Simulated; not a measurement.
# Pt4Er2, r2SCAN: a self-consistent calculation at fixed positions

Program: an electronic-structure code (development build), plane waves with its own PAW datasets. The cell is a known structure type with other elements put in, at an estimated volume. It was generated, and needn't be a real material.

## Input

Lengths are in Å, energies in eV and positions fractional. Keys for the starting density, mixing and convergence are left out.

```yaml
crystal:
  lattice:
    - [0.0, 3.751068, 3.751068]
    - [3.751068, 0.0, 3.751068]
    - [3.751068, 3.751068, 0.0]
  atoms:
    - { symbol: Pt, position: [0.625, 0.625, 0.625] }
    - { symbol: Pt, position: [0.125, 0.625, 0.625] }
    - { symbol: Pt, position: [0.625, 0.625, 0.125] }
    - { symbol: Pt, position: [0.625, 0.125, 0.625] }
    - { symbol: Er, position: [0.0, 0.0, 0.0] }
    - { symbol: Er, position: [0.25, 0.25, 0.25] }
kpoints:
  mp_grid: { grid: [4, 4, 4], shift: [0.0, 0.0, 0.0] }
magnetization:
  spin_polarized: false
scf:
  occupations: { method: fermi_dirac }
  lower_state_search: standard
hamiltonian:
  pseudopotentials: { kind: paw }
  xc: r2scan
basis:
  ecutwfc: 500
```

## Result

- Free energy: -74347.4230 eV per cell, -12391.2372 eV per atom (its zero depends on the PAW datasets)
- Energy extrapolated to zero smearing: -74347.0153 eV per cell
- Valence electrons: 116
- k-points at the start of the run: 36 (the crystal's symmetry wasn't imposed)
- Spin: not polarised

Electrons near each atom are the smooth valence density's integral over a sphere (radii in Å: Pt 1.40, Er 1.40). The spheres may overlap, only waves up to 11 Å⁻¹ are summed, and the values aren't ionic charges.

| Atom | Electrons |
|---|---|
| Pt 1 | 17.30 |
| Pt 2 | 17.30 |
| Pt 3 | 17.30 |
| Pt 4 | 17.30 |
| Er 5 | 20.06 |
| Er 6 | 20.06 |

Long-wave Fourier components of the smooth valence density, as its integral over the cell times exp(-iG·r), in electrons:

| h k l | d, Å | Re | Im |
|---|---|---|---|
| 0 0 1 | 4.331 | -2.28 | 2.28 |
| 0 1 0 | 4.331 | -2.28 | 2.28 |
| 1 0 0 | 4.331 | -2.28 | 2.28 |
| 1 1 1 | 4.331 | -2.28 | -2.28 |
| 0 1 -1 | 2.652 | 26.5 | 0.00 |
| 1 0 -1 | 2.652 | 26.5 | 0.00 |
| 1 1 2 | 2.652 | 26.5 | 0.00 |
| 1 2 1 | 2.652 | 26.5 | 0.00 |
| 1 -1 0 | 2.652 | 26.5 | 0.00 |
| 2 1 1 | 2.652 | 26.5 | 0.00 |
| 0 1 2 | 2.262 | 22.7 | 22.7 |
| 0 2 1 | 2.262 | 22.7 | 22.7 |
| 1 0 2 | 2.262 | 22.7 | 22.7 |
| 1 1 -1 | 2.262 | 22.7 | -22.7 |

This state isn't known to be the ground state.
